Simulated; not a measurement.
# O4Pb2Co4, r2SCAN: a self-consistent calculation at fixed positions

Program: an electronic-structure code (development build), plane waves with its own PAW datasets. The cell is a known structure type with other elements put in, at an estimated volume. It was generated, and needn't be a real material.

## Input

Lengths are in Å, energies in eV and positions fractional. Keys for the starting density, mixing and convergence are left out.

```yaml
crystal:
  lattice:
    - [2.63444, 4.042468, 3.037638]
    - [5.645243, 0.0, 0.0]
    - [-2.63444, 4.042468, -3.037638]
  atoms:
    - { symbol: O, position: [0.6207, 0.865, 0.7447] }
    - { symbol: O, position: [0.2447, 0.635, 0.1207] }
    - { symbol: O, position: [0.3793, 0.135, 0.2553] }
    - { symbol: O, position: [0.7553, 0.365, 0.8793] }
    - { symbol: Pb, position: [0.37882, 0.75, 0.87882] }
    - { symbol: Pb, position: [0.62118, 0.25, 0.12118] }
    - { symbol: Co, position: [0.5, 0.0, 0.5] }
    - { symbol: Co, position: [0.0, 0.5, 0.0] }
    - { symbol: Co, position: [0.0, 0.5, 0.5] }
    - { symbol: Co, position: [0.0, 0.0, 0.5] }
kpoints:
  mp_grid: { grid: [4, 4, 4], shift: [0.0, 0.5, 0.0] }
magnetization:
  spin_polarized: false
scf:
  occupations: { method: fermi_dirac }
  lower_state_search: "off"
hamiltonian:
  pseudopotentials: { kind: paw }
  xc: r2scan
basis:
  ecutwfc: 500
```

## Result

- Free energy: -46631.7448 eV per cell, -4663.1745 eV per atom (its zero depends on the PAW datasets)
- Energy extrapolated to zero smearing: -46631.5291 eV per cell
- Valence electrons: 120
- k-points at the start of the run: 20
- Spin: not polarised

Electrons near each atom are the smooth valence density's integral over a sphere (radii in Å: O 0.95, Pb 1.40, Co 1.39). The spheres may overlap, only waves up to 11 Å⁻¹ are summed, and the values aren't ionic charges.

| Atom | Electrons |
|---|---|
| O 1 | 5.78 |
| O 2 | 5.78 |
| O 3 | 5.78 |
| O 4 | 5.78 |
| Pb 5 | 12.26 |
| Pb 6 | 12.26 |
| Co 7 | 16.81 |
| Co 8 | 16.81 |
| Co 9 | 16.38 |
| Co 10 | 16.38 |

Long-wave Fourier components of the smooth valence density, as its integral over the cell times exp(-iG·r), in electrons:

| h k l | d, Å | Re | Im |
|---|---|---|---|
| 0 0 1 | 4.857 | -7.17 | 0.00 |
| 1 0 0 | 4.857 | 7.17 | 0.00 |
| 0 1 -1 | 4.623 | -18.1 | 0.00 |
| 1 1 0 | 4.623 | -18.1 | 0.00 |
| 1 0 1 | 4.043 | -14.2 | 0.00 |
| 1 0 -1 | 3.038 | -2.65 | 0.00 |
| 1 1 1 | 2.934 | 24.4 | 0.00 |
| 1 -1 1 | 2.934 | -24.4 | 0.00 |
| 0 1 -2 | 2.847 | 1.38 | 0.00 |
| 2 1 0 | 2.847 | -1.38 | 0.00 |
| 1 2 -1 | 2.817 | 0.59 | 0.00 |
| 0 1 1 | 2.600 | -38.1 | 0.00 |
| 1 -1 0 | 2.600 | -38.1 | 0.00 |
| 0 2 -1 | 2.491 | -19.0 | 0.00 |

This state isn't known to be the ground state.
